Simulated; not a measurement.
# Sn2Lu2Ag2, PBE: a self-consistent calculation at fixed positions

Program: an electronic-structure code (development build), plane waves with its own PAW datasets. The cell is strained, with displaced atoms. It was generated, and needn't be a real material.

## Input

Lengths are in Å, energies in eV and positions fractional. Keys for the starting density, mixing and convergence are left out.

```yaml
crystal:
  lattice:
    - [4.656522, 0.005981, 0.106103]
    - [-2.323081, 3.912943, -0.124229]
    - [0.165553, -0.128238, 7.28061]
  atoms:
    - { symbol: Sn, position: [0.359578, 0.694427, 0.268264] }
    - { symbol: Sn, position: [0.717733, 0.404169, 0.812466] }
    - { symbol: Lu, position: [0.980956, 0.009938, 0.985789] }
    - { symbol: Lu, position: [0.966037, 0.96356, 0.476729] }
    - { symbol: Ag, position: [0.380545, 0.736345, 0.69134] }
    - { symbol: Ag, position: [0.721135, 0.304678, 0.190927] }
kpoints:
  mp_grid: { grid: [5, 5, 3], shift: [0.0, 0.5, 0.0] }
magnetization:
  spin_polarized: false
scf:
  occupations: { method: fermi_dirac }
  lower_state_search: "off"
hamiltonian:
  pseudopotentials: { kind: paw }
  xc: pbe
basis:
  ecutwfc: 420
```

## Result

- Free energy: -56695.6585 eV per cell, -9449.2764 eV per atom (its zero depends on the PAW datasets)
- Energy extrapolated to zero smearing: -56695.6417 eV per cell
- Valence electrons: 116
- k-points at the start of the run: 38
- Spin: not polarised

Electrons near each atom are the smooth valence density's integral over a sphere (radii in Å: Sn 1.40, Lu 1.40, Ag 1.40). The spheres may overlap, only waves up to 11 Å⁻¹ are summed, and the values aren't ionic charges.

| Atom | Electrons |
|---|---|
| Sn 1 | 12.54 |
| Sn 2 | 12.53 |
| Lu 3 | 23.01 |
| Lu 4 | 22.83 |
| Ag 5 | 18.20 |
| Ag 6 | 18.41 |

Long-wave Fourier components of the smooth valence density, as the integral over the cell of the density times exp(-iG·r), in electrons:

| h k l | d, Å | Re | Im |
|---|---|---|---|
| 0 0 1 | 7.271 | 3.58 | -2.13 |
| 1 0 0 | 4.006 | 16.8 | 13.2 |
| 1 -1 0 | 3.993 | 7.96 | 6.97 |
| 0 1 0 | 3.914 | 20.7 | 7.81 |
| 0 0 2 | 3.636 | -0.24 | -1.46 |
| 1 -1 1 | 3.588 | -3.51 | -3.61 |
| 1 0 1 | 3.540 | 9.81 | 7.05 |
| 0 1 -1 | 3.499 | 7.77 | -16.5 |
| 1 0 -1 | 3.478 | -3.31 | 15.1 |
| 1 -1 -1 | 3.418 | -0.91 | -10.3 |
| 0 1 1 | 3.396 | -14.1 | -19.4 |
| 1 -1 2 | 2.769 | 55.5 | 15.2 |
| 1 0 2 | 2.721 | 41.6 | 15.5 |
| 0 1 -2 | 2.713 | 40.4 | -7.57 |

This state isn't known to be the ground state.
